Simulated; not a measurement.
# ScCo4Sn, r2SCAN +U: a self-consistent calculation at fixed positions

Program: an electronic-structure code (development build), plane waves with its own PAW datasets. The cell is a known structure type with other elements put in, then strained and with its atoms displaced. It was generated, and needn't be a real material.

## Input

Lengths are in Å, energies in eV and positions fractional. Keys for the starting density, mixing and convergence are left out.

```yaml
crystal:
  lattice:
    - [-0.064683, 3.438418, 3.43265]
    - [3.447196, -0.077637, 3.445604]
    - [3.377405, 3.381581, -0.007846]
  atoms:
    - { symbol: Sc, position: [0.040345, 0.947485, 0.978024] }
    - { symbol: Co, position: [0.713246, 0.63542, 0.594659] }
    - { symbol: Co, position: [0.131886, 0.658444, 0.597545] }
    - { symbol: Co, position: [0.633945, 0.637078, 0.103114] }
    - { symbol: Co, position: [0.656636, 0.094398, 0.57719] }
    - { symbol: Sn, position: [0.257851, 0.329112, 0.142164] }
kpoints:
  mp_grid: { grid: [5, 5, 5], shift: [0.5, 0.0, 0.0] }
magnetization:
  spin_polarized: false
scf:
  occupations: { method: fermi_dirac }
  lower_state_search: "off"
hamiltonian:
  pseudopotentials: { kind: paw }
  xc: r2scan
  hubbard:
    projectors: all-electron-ortho-atomic
    sites: [{ species: Co, l: d, u_eff: 1.21 }]
basis:
  ecutwfc: 500
```

## Result

- Free energy: -28699.4786 eV per cell, -4783.2464 eV per atom (its zero depends on the PAW datasets)
- Energy extrapolated to zero smearing: -28699.3325 eV per cell
- Valence electrons: 93
- k-points at the start of the run: 63
- Spin: not polarised

Electrons near each atom are the smooth valence density's integral over a sphere (radii in Å: Sc 1.40, Co 1.39, Sn 1.40). The spheres may overlap, only waves up to 11 Å⁻¹ are summed, and the values aren't ionic charges.

| Atom | Electrons |
|---|---|
| Sc 1 | 9.86 |
| Co 2 | 17.37 |
| Co 3 | 17.28 |
| Co 4 | 17.06 |
| Co 5 | 17.10 |
| Sn 6 | 12.44 |

Eigenvalues of the Hubbard occupation matrices (for one spin):

- Co 2 3d: 0.72 0.76 0.81 0.84 0.86
- Co 3 3d: 0.72 0.76 0.79 0.83 0.89
- Co 4 3d: 0.74 0.74 0.82 0.82 0.88
- Co 5 3d: 0.71 0.76 0.81 0.85 0.87

Long-wave Fourier components of the smooth valence density, as its integral over the cell times exp(-iG·r), in electrons:

| h k l | d, Å | Re | Im |
|---|---|---|---|
| 0 1 0 | 4.040 | -12.0 | 19.4 |
| 1 0 0 | 4.020 | -3.93 | 13.9 |
| 0 0 1 | 3.932 | -10.7 | 7.51 |
| 1 1 1 | 3.920 | -7.95 | -15.4 |
| 1 0 1 | 3.447 | -6.62 | -5.37 |
| 1 1 0 | 3.443 | -6.91 | 7.53 |
| 0 1 1 | 3.443 | -8.73 | 0.07 |
| 1 -1 0 | 2.485 | 10.2 | -2.61 |
| 0 1 -1 | 2.443 | 6.74 | -8.59 |
| 1 2 1 | 2.436 | 12.7 | -3.59 |
| 1 0 -1 | 2.433 | 5.82 | -14.8 |
| 2 1 1 | 2.429 | 16.7 | 11.5 |
| 1 1 2 | 2.390 | 7.70 | 14.6 |
| 1 -1 1 | 2.104 | 27.8 | -13.3 |

This state isn't known to be the ground state.
